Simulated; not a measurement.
# Ge2Lu2Ru2, revPBE: a self-consistent calculation at fixed positions

Program: an electronic-structure code (development build), plane waves with its own PAW datasets. The cell is a known structure type with other elements put in, at an estimated volume. It was generated, and needn't be a real material.

## Input

Lengths are in Å, energies in eV and positions fractional. Keys for the starting density, mixing and convergence are left out.

```yaml
crystal:
  lattice:
    - [4.02816955, 0.0, 0.0]
    - [0.0, 4.02816955, 0.0]
    - [0.0, 0.0, 6.60172238]
  atoms:
    - { symbol: Ge, position: [0.0, 0.5, 0.81] }
    - { symbol: Ge, position: [0.5, 0.0, 0.19] }
    - { symbol: Lu, position: [0.0, 0.5, 0.31] }
    - { symbol: Lu, position: [0.5, 0.0, 0.69] }
    - { symbol: Ru, position: [0.0, 0.0, 0.0] }
    - { symbol: Ru, position: [0.5, 0.5, 0.0] }
kpoints:
  mp_grid: { grid: [5, 5, 3], shift: [0.0, 0.0, 0.5] }
magnetization:
  spin_polarized: false
scf:
  occupations: { method: cold, width: 0.1305 }
  lower_state_search: "off"
hamiltonian:
  pseudopotentials: { kind: paw }
  xc: revpbe
basis:
  ecutwfc: 420
```

## Result

- Free energy: -49850.8940 eV per cell, -8308.4823 eV per atom (its zero depends on the PAW datasets)
- Energy extrapolated to zero smearing: -49850.8917 eV per cell
- Valence electrons: 110
- k-points at the start of the run: 12
- Spin: not polarised

Electrons near each atom are the smooth valence density's integral over a sphere (radii in Å: Ge 1.40, Lu 1.40, Ru 1.40). The spheres may overlap, only waves up to 11 Å⁻¹ are summed, and the values aren't ionic charges.

| Atom | Electrons |
|---|---|
| Ge 1 | 13.69 |
| Ge 2 | 13.69 |
| Lu 3 | 22.91 |
| Lu 4 | 22.91 |
| Ru 5 | 15.74 |
| Ru 6 | 15.74 |

Long-wave Fourier components of the smooth valence density, as the integral over the cell of the density times exp(-iG·r), in electrons:

| h k l | d, Å | Re | Im |
|---|---|---|---|
| 0 0 1 | 6.602 | 21.4 | 0.00 |
| 0 1 1 | 3.439 | 0.00 | 15.0 |
| 0 1 -1 | 3.439 | 0.00 | -15.0 |
| 1 0 1 | 3.439 | 0.00 | -15.0 |
| 1 0 -1 | 3.439 | 0.00 | 15.0 |
| 0 0 2 | 3.301 | -20.4 | 0.00 |
| 1 1 0 | 2.848 | -33.6 | 0.00 |
| 1 -1 0 | 2.848 | -33.6 | 0.00 |
| 1 1 1 | 2.615 | 21.9 | 0.00 |
| 1 1 -1 | 2.615 | 21.9 | 0.00 |
| 1 -1 1 | 2.615 | 21.9 | 0.00 |
| 1 -1 -1 | 2.615 | 21.9 | 0.00 |
| 0 1 2 | 2.553 | 0.00 | -33.1 |
| 0 1 -2 | 2.553 | 0.00 | 33.1 |

This state isn't known to be the ground state.
